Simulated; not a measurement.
# Eu2As2Mn2F2, r2SCAN: a self-consistent calculation at fixed positions

Program: an electronic-structure code (development build), plane waves with its own PAW datasets. The cell is strained, with displaced atoms. It was generated, and needn't be a real material.

## Input

Lengths are in Å, energies in eV and positions fractional. Keys for the starting density, mixing and convergence are left out.

```yaml
crystal:
  lattice:
    - [3.964896, -0.000142, -0.00716]
    - [-0.000142, 4.017128, -0.019621]
    - [-0.015777, -0.043237, 8.936428]
  atoms:
    - { symbol: Eu, position: [0.518827, 0.023443, 0.365474] }
    - { symbol: Eu, position: [0.01051, 0.419829, 0.629733] }
    - { symbol: As, position: [0.032763, 0.486015, 0.153772] }
    - { symbol: As, position: [0.511076, 0.091431, 0.821975] }
    - { symbol: Mn, position: [0.99506, 0.089856, 0.013236] }
    - { symbol: Mn, position: [0.489651, 0.519789, 0.00663] }
    - { symbol: F, position: [0.406995, 0.499188, 0.479052] }
    - { symbol: F, position: [0.955106, 0.019838, 0.468189] }
kpoints:
  mp_grid: { grid: [5, 5, 2], shift: [0.0, 0.5, 0.5] }
magnetization:
  spin_polarized: false
scf:
  occupations: { method: fermi_dirac }
  lower_state_search: standard
hamiltonian:
  pseudopotentials: { kind: paw }
  xc: r2scan
basis:
  ecutwfc: 500
```

## Result

- Free energy: -36706.4052 eV per cell, -4588.3007 eV per atom (its zero depends on the PAW datasets)
- Energy extrapolated to zero smearing: -36706.1813 eV per cell
- Valence electrons: 108
- k-points at the start of the run: 25
- Spin: not polarised

Electrons near each atom are the smooth valence density's integral over a sphere (radii in Å: Eu 1.40, As 1.40, Mn 1.40, F 0.96). The spheres may overlap, only waves up to 11 Å⁻¹ are summed, and the values aren't ionic charges.

| Atom | Electrons |
|---|---|
| Eu 1 | 15.06 |
| Eu 2 | 14.95 |
| As 3 | 14.75 |
| As 4 | 14.23 |
| Mn 5 | 14.85 |
| Mn 6 | 14.64 |
| F 7 | 6.84 |
| F 8 | 6.89 |

Long-wave Fourier components of the smooth valence density, as its integral over the cell times exp(-iG·r), in electrons:

| h k l | d, Å | Re | Im |
|---|---|---|---|
| 0 0 1 | 8.936 | 8.52 | -3.25 |
| 0 0 2 | 4.468 | 22.2 | -1.00 |
| 0 1 0 | 4.017 | -2.34 | -20.9 |
| 1 0 0 | 3.965 | 0.59 | -3.07 |
| 0 1 -1 | 3.677 | -11.5 | -4.04 |
| 0 1 1 | 3.651 | 2.34 | -0.82 |
| 1 0 -1 | 3.629 | 1.63 | 3.66 |
| 1 0 1 | 3.619 | -0.74 | -3.86 |
| 0 1 -2 | 3.002 | -3.86 | -34.9 |
| 0 0 3 | 2.979 | 6.49 | -13.0 |
| 0 1 2 | 2.973 | -4.66 | 33.0 |
| 1 0 -2 | 2.971 | 7.63 | 34.3 |
| 1 0 2 | 2.960 | -0.39 | -37.6 |
| 1 -1 0 | 2.822 | -7.28 | 15.3 |

This state isn't known to be the ground state.
